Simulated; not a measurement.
# WIN3O6, r2SCAN: a self-consistent calculation at fixed positions

Program: an electronic-structure code (development build), plane waves with its own PAW datasets. The cell is a known structure type with other elements put in, then strained and with its atoms displaced. It was generated, and needn't be a real material.

## Input

Lengths are in Å, energies in eV and positions fractional. Keys for the starting density, mixing and convergence are left out.

```yaml
crystal:
  lattice:
    - [5.273518, 0.001261, 0.027842]
    - [0.001261, 5.271234, 0.031041]
    - [0.027842, 0.031041, 5.20274]
  atoms:
    - { symbol: W, position: [0.994431, 0.997903, 0.995818] }
    - { symbol: I, position: [0.501328, 0.490851, 0.504968] }
    - { symbol: "N", position: [0.99675, 0.502844, 0.485264] }
    - { symbol: "N", position: [0.508592, 0.987731, 0.503935] }
    - { symbol: "N", position: [0.498083, 0.49753, 0.997981] }
    - { symbol: O, position: [0.001114, 0.240703, 0.487712] }
    - { symbol: O, position: [0.994533, 0.742616, 0.500157] }
    - { symbol: O, position: [0.503683, 0.994917, 0.227325] }
    - { symbol: O, position: [0.504088, 0.997571, 0.747134] }
    - { symbol: O, position: [0.23527, 0.505598, 0.99624] }
    - { symbol: O, position: [0.743851, 0.498104, 0.998798] }
kpoints:
  mp_grid: { grid: [4, 4, 4], shift: [0.0, 0.0, 0.5] }
magnetization:
  spin_polarized: false
scf:
  occupations: { method: fermi_dirac }
  lower_state_search: "off"
hamiltonian:
  pseudopotentials: { kind: paw }
  xc: r2scan
basis:
  ecutwfc: 500
```

## Result

- Free energy: -22456.6660 eV per cell, -2041.5151 eV per atom (its zero depends on the PAW datasets)
- Energy extrapolated to zero smearing: -22456.5059 eV per cell
- Valence electrons: 82
- k-points at the start of the run: 32
- Spin: not polarised

Electrons near each atom are the smooth valence density's integral over a sphere (radii in Å: W 1.40, I 1.40, N 1.02, O 0.95). The spheres may overlap, only waves up to 11 Å⁻¹ are summed, and the values aren't ionic charges.

| Atom | Electrons |
|---|---|
| W 1 | 11.64 |
| I 2 | 15.12 |
| N 3 | 5.51 |
| N 4 | 5.41 |
| N 5 | 5.42 |
| O 6 | 5.62 |
| O 7 | 5.82 |
| O 8 | 5.53 |
| O 9 | 5.82 |
| O 10 | 5.61 |
| O 11 | 5.76 |

Long-wave Fourier components of the smooth valence density, as its integral over the cell times exp(-iG·r), in electrons:

| h k l | d, Å | Re | Im |
|---|---|---|---|
| 1 0 0 | 5.273 | -7.09 | 1.17 |
| 0 1 0 | 5.271 | -7.28 | 0.04 |
| 0 0 1 | 5.202 | -6.61 | 0.24 |
| 1 1 0 | 3.729 | 7.19 | 1.03 |
| 1 -1 0 | 3.727 | 7.17 | 0.20 |
| 0 1 1 | 3.725 | 7.60 | 0.64 |
| 1 0 1 | 3.723 | 7.12 | -1.19 |
| 1 0 -1 | 3.684 | 6.94 | 0.74 |
| 0 1 -1 | 3.681 | 8.07 | 0.40 |
| 1 1 1 | 3.054 | 5.49 | 0.83 |
| 1 -1 -1 | 3.031 | 4.88 | -0.24 |
| 1 -1 1 | 3.029 | 5.51 | 1.24 |
| 1 1 -1 | 3.008 | 6.44 | -0.68 |
| 2 0 0 | 2.637 | 31.0 | -1.02 |

This state isn't known to be the ground state.
